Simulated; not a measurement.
# Cu2Ag2Pt2, r2SCAN: a self-consistent calculation at fixed positions

Program: an electronic-structure code (development build), plane waves with its own PAW datasets. The cell is a known structure type with other elements put in, at an estimated volume. It was generated, and needn't be a real material.

## Input

Lengths are in Å, energies in eV and positions fractional. Keys for the starting density, mixing and convergence are left out.

```yaml
crystal:
  lattice:
    - [1.947034, 3.174064, 0.0]
    - [1.947034, -3.174064, 0.0]
    - [0.0, 0.0, -7.643272]
  atoms:
    - { symbol: Cu, position: [0.4328, 0.5672, 0.7514] }
    - { symbol: Cu, position: [0.5672, 0.4328, 0.2514] }
    - { symbol: Ag, position: [0.995, 0.005, 0.5] }
    - { symbol: Ag, position: [0.005, 0.995, 0.0] }
    - { symbol: Pt, position: [0.7859, 0.2141, 0.7516] }
    - { symbol: Pt, position: [0.2141, 0.7859, 0.2516] }
kpoints:
  mp_grid: { grid: [5, 5, 3], shift: [0.5, 0.5, 0.5] }
magnetization:
  spin_polarized: false
scf:
  occupations: { method: gaussian, width: 0.0278 }
  lower_state_search: "off"
hamiltonian:
  pseudopotentials: { kind: paw }
  xc: r2scan
basis:
  ecutwfc: 500
```

## Result

- Free energy: -53537.2870 eV per cell, -8922.8812 eV per atom (its zero depends on the PAW datasets)
- Energy extrapolated to zero smearing: -53537.2865 eV per cell
- Valence electrons: 112
- k-points at the start of the run: 18
- Spin: not polarised

Electrons near each atom are the smooth valence density's integral over a sphere (radii in Å: Cu 1.40, Ag 1.40, Pt 1.40). The spheres may overlap, only waves up to 11 Å⁻¹ are summed, and the values aren't ionic charges.

| Atom | Electrons |
|---|---|
| Cu 1 | 19.66 |
| Cu 2 | 19.66 |
| Ag 3 | 18.42 |
| Ag 4 | 18.42 |
| Pt 5 | 17.69 |
| Pt 6 | 17.69 |

Long-wave Fourier components of the smooth valence density, as its integral over the cell times exp(-iG·r), in electrons:

| h k l | d, Å | Re | Im |
|---|---|---|---|
| 0 0 2 | 3.822 | -28.8 | 1.08 |
| 0 1 0 | 3.319 | 4.66 | 0.00 |
| 1 0 0 | 3.319 | 4.66 | 0.00 |
| 1 -1 0 | 3.174 | 25.5 | 0.00 |
| 0 1 1 | 3.045 | 9.52 | 0.69 |
| 0 1 -1 | 3.045 | -9.52 | 0.69 |
| 1 0 1 | 3.045 | -9.52 | -0.69 |
| 1 0 -1 | 3.045 | 9.52 | -0.69 |
| 1 -1 1 | 2.931 | -30.9 | -1.28 |
| 1 -1 -1 | 2.931 | 30.9 | -1.28 |
| 0 1 2 | 2.506 | 41.9 | -0.35 |
| 0 1 -2 | 2.506 | 41.9 | 0.35 |
| 1 0 2 | 2.506 | 41.9 | -0.35 |
| 1 0 -2 | 2.506 | 41.9 | 0.35 |

This state isn't known to be the ground state.
